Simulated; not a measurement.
# Ni2Sr2O6, PBE +U: a self-consistent calculation at fixed positions

Program: an electronic-structure code (development build), plane waves with its own PAW datasets. The cell is a known structure type with other elements put in, then strained and with its atoms displaced. It was generated, and needn't be a real material.

## Input

Lengths are in Å, energies in eV and positions fractional. Keys for the starting density, mixing and convergence are left out.

```yaml
crystal:
  lattice:
    - [5.555886, -0.119713, -0.1111]
    - [-2.881617, 4.648106, -0.013925]
    - [-0.094955, -0.068565, 4.45977]
  atoms:
    - { symbol: Ni, position: [0.961601, 0.980172, 0.999298] }
    - { symbol: Ni, position: [0.992331, 0.994585, 0.486703] }
    - { symbol: Sr, position: [0.323707, 0.651429, 0.753538] }
    - { symbol: Sr, position: [0.646849, 0.319297, 0.243243] }
    - { symbol: O, position: [0.149695, 0.86663, 0.26152] }
    - { symbol: O, position: [0.247925, 0.094307, 0.742182] }
    - { symbol: O, position: [0.15399, 0.294781, 0.219905] }
    - { symbol: O, position: [0.839099, 0.162027, 0.764286] }
    - { symbol: O, position: [0.713168, 0.848531, 0.234331] }
    - { symbol: O, position: [0.830637, 0.707611, 0.773068] }
kpoints:
  mp_grid: { grid: [4, 4, 4], shift: [0.0, 0.5, 0.0] }
magnetization:
  spin_polarized: true
scf:
  occupations: { method: fermi_dirac }
hamiltonian:
  pseudopotentials: { kind: paw }
  xc: pbe
  hubbard:
    projectors: all-electron-ortho-atomic
    sites: [{ species: Ni, l: d, u_eff: 3.81 }]
basis:
  ecutwfc: 420
```

## Result

- Free energy: -22165.8057 eV per cell, -2216.5806 eV per atom (its zero depends on the PAW datasets)
- Energy extrapolated to zero smearing: -22165.8047 eV per cell
- Valence electrons: 92
- k-points at the start of the run: 32
- Spin: collinear, with every site's spin moment under 0.01 μB

Electrons near each atom are the smooth valence density's integral over a sphere (radii in Å: Ni 1.38, Sr 1.40, O 0.95). The spheres may overlap, only waves up to 11 Å⁻¹ are summed, and the values aren't ionic charges.

| Atom | Electrons |
|---|---|
| Ni 1 | 21.81 |
| Ni 2 | 20.91 |
| Sr 3 | 8.02 |
| Sr 4 | 8.01 |
| O 5 | 5.74 |
| O 6 | 5.87 |
| O 7 | 5.77 |
| O 8 | 5.68 |
| O 9 | 5.99 |
| O 10 | 5.89 |

Long-wave Fourier components of the smooth valence density, as its integral over the cell times exp(-iG·r), in electrons:

| h k l | d, Å | Re | Im |
|---|---|---|---|
| 1 -1 0 | 4.844 | 35.3 | 1.66 |
| 1 0 0 | 4.654 | 34.0 | 4.15 |
| 0 1 0 | 4.583 | 35.2 | 2.59 |
| 0 0 1 | 4.455 | 2.61 | -1.14 |
| 1 -1 -1 | 3.312 | 4.51 | 5.06 |
| 1 0 -1 | 3.305 | -2.14 | 3.75 |
| 1 -1 1 | 3.247 | -2.59 | 0.54 |
| 0 1 -1 | 3.247 | 3.09 | 2.17 |
| 0 1 1 | 3.145 | -4.08 | -0.47 |
| 1 0 1 | 3.138 | 2.28 | 3.99 |
| 2 -1 0 | 2.774 | 26.1 | 5.18 |
| 1 -2 0 | 2.729 | 26.4 | -5.23 |
| 1 1 0 | 2.627 | 25.9 | 4.30 |
| 2 -2 0 | 2.422 | 11.4 | 1.74 |

This state isn't known to be the ground state.
